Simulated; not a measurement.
# Re2Ga2Si2, r2SCAN with spin-orbit coupling: a self-consistent calculation at fixed positions

Program: an electronic-structure code (development build), plane waves with its own PAW datasets. The cell matches entry 4345680 of the Crystallography Open Database, at 0.974 times its volume per atom.

## Input

Lengths are in Å, energies in eV and positions fractional. Keys for the starting density, mixing and convergence are left out.

```yaml
crystal:
  lattice:
    - [3.166289, 0.0, 0.0]
    - [0.0, 3.166289, 0.0]
    - [0.0, 0.0, 7.983623]
  atoms:
    - { symbol: Re, position: [0.75, 0.75, 0.73063], spin: 2, spin_axis: [0.0, 0.0, 1.0] }
    - { symbol: Re, position: [0.25, 0.25, 0.26937], spin: 2, spin_axis: [0.0, 0.0, 1.0] }
    - { symbol: Ga, position: [0.25, 0.25, 0.9146] }
    - { symbol: Ga, position: [0.75, 0.75, 0.0854] }
    - { symbol: Si, position: [0.75, 0.75, 0.4152] }
    - { symbol: Si, position: [0.25, 0.25, 0.5848] }
kpoints:
  mp_grid: { grid: [6, 6, 3], shift: [0.0, 0.0, 0.0] }
magnetization:
  noncollinear: true
  spin_orbit: true
scf:
  occupations: { method: gaussian, width: 0.0757 }
hamiltonian:
  pseudopotentials: { kind: paw_fr }
  xc: r2scan
basis:
  ecutwfc: 500
```

## Result

- Free energy: -30567.8462 eV per cell, -5094.6410 eV per atom (its zero depends on the PAW datasets)
- Energy extrapolated to zero smearing: -30567.8462 eV per cell
- Valence electrons: 64
- k-points at the start of the run: 20
- Spin: spinor wavefunctions, with every site's spin moment under 0.01 μB

Electrons near each atom are the smooth valence density's integral over a sphere (radii in Å: Re 1.40, Ga 1.40, Si 1.40). The spheres may overlap, only waves up to 11 Å⁻¹ are summed, and the values aren't ionic charges.

| Atom | Electrons |
|---|---|
| Re 1 | 14.00 |
| Re 2 | 14.00 |
| Ga 3 | 12.54 |
| Ga 4 | 12.54 |
| Si 5 | 4.05 |
| Si 6 | 4.05 |

Long-wave Fourier components of the smooth valence density, as its integral over the cell times exp(-iG·r), in electrons:

| h k l | d, Å | Re | Im |
|---|---|---|---|
| 0 0 1 | 7.984 | 11.9 | 0.00 |
| 0 0 2 | 3.992 | -8.67 | 0.00 |
| 0 1 1 | 2.943 | -5.90 | 0.00 |
| 0 1 -1 | 2.943 | 5.90 | 0.00 |
| 1 0 1 | 2.943 | -5.90 | 0.00 |
| 1 0 -1 | 2.943 | 5.90 | 0.00 |
| 0 0 3 | 2.661 | 4.60 | 0.00 |
| 0 1 2 | 2.481 | 16.5 | 0.00 |
| 0 1 -2 | 2.481 | -16.5 | 0.00 |
| 1 0 2 | 2.481 | 16.5 | 0.00 |
| 1 0 -2 | 2.481 | -16.5 | 0.00 |
| 1 1 0 | 2.239 | -26.7 | 0.00 |
| 1 -1 0 | 2.239 | 26.7 | 0.00 |
| 1 1 1 | 2.156 | -11.0 | 0.00 |

This state isn't known to be the ground state.
